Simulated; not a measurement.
# HoKFe2O5, PBE: a self-consistent calculation at fixed positions

Program: an electronic-structure code (development build), plane waves with its own PAW datasets. The cell is a crystal's, with a point defect. It was generated, and needn't be a real material.

## Input

Lengths are in Å, energies in eV and positions fractional. Keys for the starting density, mixing and convergence are left out.

```yaml
crystal:
  lattice:
    - [3.941713, -0.000516, -0.004249]
    - [-0.000514, 3.912528, -0.00483]
    - [-0.008169, -0.009322, 7.549959]
  atoms:
    - { symbol: Ho, position: [0.020009, 0.980757, 0.49689] }
    - { symbol: K, position: [0.004488, 0.997863, 0.003846] }
    - { symbol: Fe, position: [0.483332, 0.472988, 0.254194] }
    - { symbol: Fe, position: [0.535485, 0.49657, 0.74251] }
    - { symbol: O, position: [0.488164, 0.492496, 0.999638] }
    - { symbol: O, position: [0.515551, 0.992396, 0.315926] }
    - { symbol: O, position: [0.493177, 0.997268, 0.679816] }
    - { symbol: O, position: [0.996884, 0.496035, 0.307109] }
    - { symbol: O, position: [0.989676, 0.492311, 0.683676] }
kpoints:
  mp_grid: { grid: [5, 5, 3], shift: [0.5, 0.5, 0.5] }
magnetization:
  spin_polarized: false
scf:
  occupations: { method: fermi_dirac }
  lower_state_search: "off"
hamiltonian:
  pseudopotentials: { kind: paw }
  xc: pbe
basis:
  ecutwfc: 420
```

## Result

- Free energy: -24655.0814 eV per cell, -2739.4535 eV per atom (its zero depends on the PAW datasets)
- Energy extrapolated to zero smearing: -24654.6250 eV per cell
- Valence electrons: 92
- k-points at the start of the run: 38
- Spin: not polarised

Electrons near each atom are the smooth valence density's integral over a sphere (radii in Å: Ho 1.40, K 1.40, Fe 1.40, O 0.95). The spheres may overlap, only waves up to 11 Å⁻¹ are summed, and the values aren't ionic charges.

| Atom | Electrons |
|---|---|
| Ho 1 | 18.95 |
| K 2 | 7.88 |
| Fe 3 | 16.03 |
| Fe 4 | 16.06 |
| O 5 | 5.56 |
| O 6 | 5.62 |
| O 7 | 5.61 |
| O 8 | 5.62 |
| O 9 | 5.63 |

Long-wave Fourier components of the smooth valence density, as its integral over the cell times exp(-iG·r), in electrons:

| h k l | d, Å | Re | Im |
|---|---|---|---|
| 0 0 1 | 7.550 | -15.6 | -0.76 |
| 1 0 0 | 3.942 | -8.38 | -0.33 |
| 0 1 0 | 3.913 | -8.58 | -0.73 |
| 0 0 2 | 3.775 | -12.4 | -0.78 |
| 1 0 -1 | 3.497 | -9.10 | 1.27 |
| 1 0 1 | 3.491 | -16.3 | 0.71 |
| 0 1 -1 | 3.477 | -11.9 | -1.34 |
| 0 1 1 | 3.470 | -14.9 | -2.40 |
| 1 -1 0 | 2.777 | 25.6 | -6.10 |
| 1 1 0 | 2.776 | 25.7 | 0.43 |
| 1 0 -2 | 2.729 | 33.5 | -4.17 |
| 1 0 2 | 2.723 | 33.5 | -3.18 |
| 0 1 -2 | 2.720 | 34.7 | 2.56 |
| 0 1 2 | 2.713 | 34.3 | 4.34 |

This state isn't known to be the ground state.
